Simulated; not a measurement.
# S2Ir3Cs, PBEsol +U: a self-consistent calculation at fixed positions

Program: an electronic-structure code (development build), plane waves with its own PAW datasets. The cell is a known structure type with other elements put in, then strained and with its atoms displaced. It was generated, and needn't be a real material.

## Input

Lengths are in Å, energies in eV and positions fractional. Keys for the starting density, mixing and convergence are left out.

```yaml
crystal:
  lattice:
    - [6.18199, 0.059544, -0.078524]
    - [-3.039428, 5.176373, 0.088707]
    - [-0.064422, 0.04684, 5.088414]
  atoms:
    - { symbol: S, position: [0.672831, 0.345087, 0.277099] }
    - { symbol: S, position: [0.328163, 0.677191, 0.716885] }
    - { symbol: Ir, position: [0.498671, 0.985385, 0.002877], spin: 1, spin_axis: [0.4403, 0.01266, 0.89776] }
    - { symbol: Ir, position: [0.004527, 0.494048, 0.992334], spin: 1, spin_axis: [0.45391, -0.00388, -0.89104] }
    - { symbol: Ir, position: [0.485539, 0.475528, 0.992962], spin: 1, spin_axis: [0.4403, 0.01266, 0.89776] }
    - { symbol: Cs, position: [0.991651, 0.004666, 0.500692] }
kpoints:
  mp_grid: { grid: [4, 4, 4], shift: [0.0, 0.0, 0.0] }
magnetization:
  noncollinear: true
  spin_orbit: false
scf:
  occupations: { method: fermi_dirac }
hamiltonian:
  pseudopotentials: { kind: paw }
  xc: pbesol
  hubbard:
    projectors: all-electron-ortho-atomic
    sites: [{ species: Ir, l: d, u_eff: 2.33 }]
basis:
  ecutwfc: 420
```

## Result

- Free energy: -42744.9175 eV per cell, -7124.1529 eV per atom (its zero depends on the PAW datasets)
- Energy extrapolated to zero smearing: -42744.8543 eV per cell
- Valence electrons: 72
- k-points at the start of the run: 64
- Spin: spinor wavefunctions
- Total spin moment of the cell: about (0.7, 0.0, 0.9) μB

Electrons near each atom are the smooth valence density's integral over a sphere (radii in Å: S 1.32, Ir 1.40, Cs 1.40). The spheres may overlap, only waves up to 11 Å⁻¹ are summed, and the values aren't ionic charges. The spin moments are the program's own, under a smooth weight round each atom that overlaps its neighbours', so an atom can show some of a neighbour's spin and they needn't add up to the total.

| Atom | Electrons | Spin moment (x, y, z), μB |
|---|---|---|
| S 1 | 5.63 | 0.01, 0.00, 0.01 |
| S 2 | 5.72 | 0.01, 0.00, 0.02 |
| Ir 3 | 15.85 | 0.44, 0.01, 0.58 |
| Ir 4 | 15.88 | 0.04, 0.00, 0.05 |
| Ir 5 | 15.93 | 0.05, 0.00, 0.06 |
| Cs 6 | 6.68 | 0.00, 0.00, 0.00 |

Eigenvalues of the Hubbard occupation matrices (spin and orbital together):

- Ir 3 5d: 0.22 0.70 0.71 0.75 0.81 0.88 0.91 0.97 0.97 0.99
- Ir 4 5d: 0.63 0.65 0.68 0.68 0.85 0.85 0.92 0.95 0.95 0.97
- Ir 5 5d: 0.63 0.65 0.68 0.69 0.85 0.85 0.91 0.94 0.95 0.97

Long-wave Fourier components of the smooth valence density, as its integral over the cell times exp(-iG·r), in electrons:

| h k l | d, Å | Re | Im |
|---|---|---|---|
| 1 0 0 | 5.361 | -12.2 | -1.49 |
| 1 -1 0 | 5.268 | -12.7 | 1.39 |
| 0 1 0 | 5.205 | -12.5 | -1.26 |
| 0 0 1 | 5.087 | 34.2 | 1.03 |
| 1 -1 -1 | 3.718 | -9.65 | 0.82 |
| 1 0 -1 | 3.713 | -21.2 | -1.91 |
| 0 1 1 | 3.673 | -20.7 | -2.02 |
| 1 0 1 | 3.667 | -9.34 | -1.35 |
| 0 1 -1 | 3.604 | -9.50 | -0.34 |
| 1 -1 1 | 3.603 | -20.2 | 0.41 |
| 2 -1 0 | 3.090 | -1.93 | 0.71 |
| 1 1 0 | 3.051 | -2.14 | 1.02 |
| 1 -2 0 | 3.000 | -1.72 | 3.89 |
| 2 0 0 | 2.680 | 26.3 | 1.46 |

This state isn't known to be the ground state.
